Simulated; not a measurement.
# Al3Si2O2, r2SCAN: a self-consistent calculation at fixed positions

Program: an electronic-structure code (development build), plane waves with its own PAW datasets. The cell is a known structure type with other elements put in, then strained and with its atoms displaced. It was generated, and needn't be a real material.

## Input

Lengths are in Å, energies in eV and positions fractional. Keys for the starting density, mixing and convergence are left out.

```yaml
crystal:
  lattice:
    - [0.01191, 3.524591, -0.07642]
    - [4.404863, -1.747328, 0.140055]
    - [0.946419, 0.126364, -5.638585]
  atoms:
    - { symbol: Al, position: [0.28054, 0.597294, 0.863246] }
    - { symbol: Al, position: [0.747469, 0.409761, 0.134896] }
    - { symbol: Si, position: [0.146602, 0.179921, 0.39427] }
    - { symbol: Si, position: [0.92833, 0.86758, 0.631024] }
    - { symbol: Al, position: [0.931147, 0.999714, 0.043371] }
    - { symbol: O, position: [0.595989, 0.312414, 0.684234] }
    - { symbol: O, position: [0.40374, 0.733823, 0.384027] }
kpoints:
  mp_grid: { grid: [6, 4, 3], shift: [0.5, 0.0, 0.0] }
magnetization:
  spin_polarized: false
scf:
  occupations: { method: fermi_dirac, width: 0.0474 }
  lower_state_search: "off"
hamiltonian:
  pseudopotentials: { kind: paw }
  xc: r2scan
basis:
  ecutwfc: 500
```

## Result

- Free energy: -4025.4353 eV per cell, -575.0622 eV per atom (its zero depends on the PAW datasets)
- Energy extrapolated to zero smearing: -4025.4244 eV per cell
- Valence electrons: 29
- k-points at the start of the run: 36
- Spin: not polarised

Electrons near each atom are the smooth valence density's integral over a sphere (radii in Å: Al 1.40, Si 1.40, O 0.95). The spheres may overlap, only waves up to 11 Å⁻¹ are summed, and the values aren't ionic charges.

| Atom | Electrons |
|---|---|
| Al 1 | 2.50 |
| Al 2 | 2.63 |
| Si 3 | 4.00 |
| Si 4 | 3.93 |
| Al 5 | 2.39 |
| O 6 | 5.49 |
| O 7 | 5.48 |

Long-wave Fourier components of the smooth valence density, as its integral over the cell times exp(-iG·r), in electrons:

| h k l | d, Å | Re | Im |
|---|---|---|---|
| 0 0 1 | 5.655 | -6.07 | 1.18 |
| 0 1 0 | 4.367 | -1.00 | 0.02 |
| 0 1 1 | 3.723 | 4.10 | -2.65 |
| 1 -1 0 | 3.266 | -0.77 | -0.36 |
| 1 0 0 | 3.266 | -5.10 | -0.15 |
| 0 1 -1 | 3.240 | -5.13 | -0.25 |
| 1 0 1 | 2.951 | -0.68 | 0.62 |
| 1 -1 -1 | 2.845 | -5.63 | -1.36 |
| 0 0 2 | 2.828 | -2.05 | 0.89 |
| 1 -1 1 | 2.813 | 6.98 | -0.31 |
| 1 0 -1 | 2.720 | 7.32 | 1.97 |
| 0 1 2 | 2.545 | -4.97 | 3.33 |
| 1 0 2 | 2.244 | 5.43 | -2.44 |
| 1 -2 0 | 2.244 | 6.82 | 2.00 |

This state isn't known to be the ground state.
